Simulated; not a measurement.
# InAg3, RPBE with spin-orbit coupling: a self-consistent calculation at fixed positions

Program: an electronic-structure code (development build), plane waves with its own PAW datasets. The cell is strained, with displaced atoms. It was generated, and needn't be a real material.

## Input

Lengths are in Å, energies in eV and positions fractional. Keys for the starting density, mixing and convergence are left out.

```yaml
crystal:
  lattice:
    - [4.164222, -0.01021, 0.052612]
    - [-0.01021, 4.250331, 0.008775]
    - [0.052612, 0.008775, 4.188149]
  atoms:
    - { symbol: In, position: [0.987325, 0.927501, 0.961268] }
    - { symbol: Ag, position: [0.963797, 0.455816, 0.546409] }
    - { symbol: Ag, position: [0.489323, 0.987287, 0.536031] }
    - { symbol: Ag, position: [0.508032, 0.463, 0.016142] }
kpoints:
  mp_grid: { grid: [4, 4, 4], shift: [0.0, 0.5, 0.5] }
magnetization:
  noncollinear: true
  spin_orbit: true
scf:
  occupations: { method: fermi_dirac }
hamiltonian:
  pseudopotentials: { kind: paw_fr }
  xc: rpbe
basis:
  ecutwfc: 420
```

## Result

- Free energy: -28410.3911 eV per cell, -7102.5978 eV per atom (its zero depends on the PAW datasets)
- Energy extrapolated to zero smearing: -28410.3678 eV per cell
- Valence electrons: 70
- k-points at the start of the run: 32
- Spin: spinor wavefunctions, with every site's spin moment under 0.01 μB

Electrons near each atom are the smooth valence density's integral over a sphere (radii in Å: In 1.40, Ag 1.40). The spheres may overlap, only waves up to 11 Å⁻¹ are summed, and the values aren't ionic charges.

| Atom | Electrons |
|---|---|
| In 1 | 11.53 |
| Ag 2 | 18.13 |
| Ag 3 | 18.12 |
| Ag 4 | 18.10 |

Long-wave Fourier components of the smooth valence density, as its integral over the cell times exp(-iG·r), in electrons:

| h k l | d, Å | Re | Im |
|---|---|---|---|
| 0 1 0 | 4.250 | -5.74 | -2.27 |
| 0 0 1 | 4.187 | -5.01 | 8.58 |
| 1 0 0 | 4.163 | -6.09 | 3.93 |
| 1 0 1 | 2.990 | -5.45 | 3.12 |
| 0 1 1 | 2.989 | -6.58 | 4.86 |
| 1 -1 0 | 2.982 | -6.08 | -5.49 |
| 0 1 -1 | 2.977 | -5.93 | 0.46 |
| 1 1 0 | 2.967 | -4.61 | -1.83 |
| 1 0 -1 | 2.916 | -3.99 | -4.39 |
| 1 -1 1 | 2.446 | 36.1 | -10.8 |
| 1 1 1 | 2.445 | 35.7 | 6.53 |
| 1 -1 -1 | 2.412 | 35.4 | -0.67 |
| 1 1 -1 | 2.397 | 32.5 | 15.8 |
| 0 2 0 | 2.125 | 27.9 | 14.3 |

This state isn't known to be the ground state.
